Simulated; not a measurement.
# HSiSrGa, PBE: a self-consistent calculation at fixed positions

Program: an electronic-structure code (development build), plane waves with its own PAW datasets. The cell is a known structure type with other elements put in, at an estimated volume. It was generated, and needn't be a real material.

## Input

Lengths are in Å, energies in eV and positions fractional. Keys for the starting density, mixing and convergence are left out.

```yaml
crystal:
  lattice:
    - [2.099203, 3.635926, 0.0]
    - [-2.099203, 3.635926, 0.0]
    - [0.0, 0.0, 4.959517]
  atoms:
    - { symbol: H, position: [0.6667, 0.6666, 0.9067] }
    - { symbol: Si, position: [0.3333, 0.3334, 0.4352] }
    - { symbol: Sr, position: [0.0, 0.0, 0.0] }
    - { symbol: Ga, position: [0.6667, 0.6666, 0.5567] }
kpoints:
  mp_grid: { grid: [5, 5, 4], shift: [0.0, 0.0, 0.5] }
magnetization:
  spin_polarized: false
scf:
  occupations: { method: cold, width: 0.0143 }
  lower_state_search: "off"
hamiltonian:
  pseudopotentials: { kind: paw }
  xc: pbe
basis:
  ecutwfc: 420
```

## Result

- Free energy: -7980.5404 eV per cell, -1995.1351 eV per atom (its zero depends on the PAW datasets)
- Energy extrapolated to zero smearing: -7980.5404 eV per cell
- Valence electrons: 28
- k-points at the start of the run: 30
- Spin: not polarised

Electrons near each atom are the smooth valence density's integral over a sphere (radii in Å: H 0.66, Si 1.40, Sr 1.40, Ga 1.40). The spheres may overlap, only waves up to 11 Å⁻¹ are summed, and the values aren't ionic charges.

| Atom | Electrons |
|---|---|
| H 1 | 0.69 |
| Si 2 | 3.34 |
| Sr 3 | 8.05 |
| Ga 4 | 12.25 |

Long-wave Fourier components of the smooth valence density, as its integral over the cell times exp(-iG·r), in electrons:

| h k l | d, Å | Re | Im |
|---|---|---|---|
| 0 0 1 | 4.960 | -4.93 | 3.33 |
| 0 1 0 | 3.636 | -0.68 | 7.81 |
| 1 0 0 | 3.636 | -0.67 | 7.81 |
| 1 1 0 | 3.636 | -0.67 | -7.81 |
| 0 1 1 | 2.932 | 5.43 | -7.51 |
| 0 1 -1 | 2.932 | 12.3 | -4.43 |
| 1 0 1 | 2.932 | 5.43 | -7.51 |
| 1 0 -1 | 2.932 | 12.3 | -4.43 |
| 1 1 1 | 2.932 | 12.3 | 4.43 |
| 1 1 -1 | 2.932 | 5.43 | 7.51 |
| 0 0 2 | 2.480 | 10.2 | -4.41 |
| 1 -1 0 | 2.099 | 10.3 | 0.00 |
| 1 2 0 | 2.099 | 10.3 | 0.00 |
| 2 1 0 | 2.099 | 10.3 | 0.00 |

This state isn't known to be the ground state.
